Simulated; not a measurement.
# Fe2S8Si4, PBE: a self-consistent calculation at fixed positions

Program: an electronic-structure code (development build), plane waves with its own PAW datasets. The cell is a known structure type with other elements put in, at an estimated volume. It was generated, and needn't be a real material.

## Input

Lengths are in Å, energies in eV and positions fractional. Keys for the starting density, mixing and convergence are left out.

```yaml
crystal:
  lattice:
    - [0.0, 5.157997, 5.157997]
    - [5.157997, 0.0, 5.157997]
    - [5.157997, 5.157997, 0.0]
  atoms:
    - { symbol: Fe, position: [0.0, 0.0, 0.0] }
    - { symbol: Fe, position: [0.25, 0.25, 0.25] }
    - { symbol: S, position: [0.383, 0.383, 0.383] }
    - { symbol: S, position: [0.399, 0.867, 0.867] }
    - { symbol: S, position: [0.383, 0.383, 0.851] }
    - { symbol: S, position: [0.867, 0.399, 0.867] }
    - { symbol: S, position: [0.851, 0.383, 0.383] }
    - { symbol: S, position: [0.867, 0.867, 0.867] }
    - { symbol: S, position: [0.383, 0.851, 0.383] }
    - { symbol: S, position: [0.867, 0.867, 0.399] }
    - { symbol: Si, position: [0.625, 0.625, 0.625] }
    - { symbol: Si, position: [0.125, 0.625, 0.625] }
    - { symbol: Si, position: [0.625, 0.625, 0.125] }
    - { symbol: Si, position: [0.625, 0.125, 0.625] }
kpoints:
  mp_grid: { grid: [3, 3, 3], shift: [0.0, 0.0, 0.0] }
magnetization:
  spin_polarized: false
scf:
  occupations: { method: tetrahedron }
  lower_state_search: "off"
hamiltonian:
  pseudopotentials: { kind: paw }
  xc: pbe
basis:
  ecutwfc: 420
```

## Result

- Free energy: -18722.1608 eV per cell, -1337.2972 eV per atom (its zero depends on the PAW datasets)
- Valence electrons: 96
- k-points at the start of the run: 4
- Spin: not polarised

Electrons near each atom are the smooth valence density's integral over a sphere (radii in Å: Fe 1.40, S 1.32, Si 1.40). The spheres may overlap, only waves up to 11 Å⁻¹ are summed, and the values aren't ionic charges.

| Atom | Electrons |
|---|---|
| Fe 1 | 15.45 |
| Fe 2 | 15.45 |
| S 3 | 5.31 |
| S 4 | 5.31 |
| S 5 | 5.31 |
| S 6 | 5.31 |
| S 7 | 5.31 |
| S 8 | 5.31 |
| S 9 | 5.31 |
| S 10 | 5.31 |
| Si 11 | 3.15 |
| Si 12 | 3.15 |
| Si 13 | 3.15 |
| Si 14 | 3.15 |

Long-wave Fourier components of the smooth valence density, as its integral over the cell times exp(-iG·r), in electrons:

| h k l | d, Å | Re | Im |
|---|---|---|---|
| 0 0 1 | 5.956 | 8.52 | -8.52 |
| 0 1 0 | 5.956 | 8.52 | -8.52 |
| 1 0 0 | 5.956 | 8.52 | -8.52 |
| 1 1 1 | 5.956 | 8.52 | 8.52 |
| 1 2 1 | 3.647 | 25.4 | 0.00 |
| 2 1 1 | 3.647 | 25.4 | 0.00 |
| 0 1 -1 | 3.647 | 25.4 | 0.00 |
| 1 0 -1 | 3.647 | 25.4 | 0.00 |
| 1 1 2 | 3.647 | 25.4 | 0.00 |
| 1 -1 0 | 3.647 | 25.4 | 0.00 |
| 0 1 2 | 3.110 | 12.7 | 12.7 |
| 0 2 1 | 3.110 | 12.7 | 12.7 |
| 1 0 2 | 3.110 | 12.7 | 12.7 |
| 1 1 -1 | 3.110 | 12.7 | -12.7 |

This state isn't known to be the ground state.
